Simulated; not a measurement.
# TiC, PBE: a self-consistent calculation at fixed positions

Program: an electronic-structure code (development build), plane waves with its own PAW datasets. The cell is strained, with displaced atoms. It was generated, and needn't be a real material.

## Input

Lengths are in Å, energies in eV and positions fractional. Keys for the starting density, mixing and convergence are left out.

```yaml
crystal:
  lattice:
    - [0.021679, 2.141295, 2.152606]
    - [2.124137, 0.019843, 2.154442]
    - [2.164297, 2.183291, -0.020318]
  atoms:
    - { symbol: Ti, position: [0.535121, 0.441328, 0.528904] }
    - { symbol: C, position: [0.01275, 0.977299, 0.040245] }
kpoints:
  mp_grid: { grid: [7, 7, 7], shift: [0.5, 0.5, 0.5] }
magnetization:
  spin_polarized: false
scf:
  occupations: { method: fermi_dirac }
  lower_state_search: "off"
hamiltonian:
  pseudopotentials: { kind: paw }
  xc: pbe
basis:
  ecutwfc: 420
```

## Result

- Free energy: -2752.1923 eV per cell, -1376.0962 eV per atom (its zero depends on the PAW datasets)
- Energy extrapolated to zero smearing: -2752.1867 eV per cell
- Valence electrons: 16
- k-points at the start of the run: 172
- Spin: not polarised

Electrons near each atom are the smooth valence density's integral over a sphere (radii in Å: Ti 1.40, C 1.06). The spheres may overlap, only waves up to 11 Å⁻¹ are summed, and the values aren't ionic charges.

| Atom | Electrons |
|---|---|
| Ti 1 | 11.63 |
| C 2 | 3.96 |

Long-wave Fourier components of the smooth valence density, as its integral over the cell times exp(-iG·r), in electrons:

| h k l | d, Å | Re | Im |
|---|---|---|---|
| 0 0 1 | 2.522 | -4.26 | 0.64 |
| 1 1 1 | 2.490 | -4.30 | -0.17 |
| 0 1 0 | 2.459 | -3.83 | -1.94 |
| 1 0 0 | 2.457 | -4.08 | 1.19 |
| 1 1 0 | 2.163 | 6.71 | 0.86 |
| 1 0 1 | 2.152 | 6.22 | -2.53 |
| 0 1 1 | 2.133 | 6.50 | 0.78 |
| 1 1 2 | 1.537 | 3.48 | -0.89 |
| 0 1 -1 | 1.533 | 3.11 | 1.81 |
| 1 0 -1 | 1.525 | 3.53 | -0.03 |
| 2 1 1 | 1.518 | 3.41 | -0.90 |
| 1 2 1 | 1.512 | 3.32 | 0.96 |
| 1 -1 0 | 1.493 | 2.88 | -1.72 |
| 1 1 -1 | 1.312 | -1.87 | -0.64 |

This state isn't known to be the ground state.
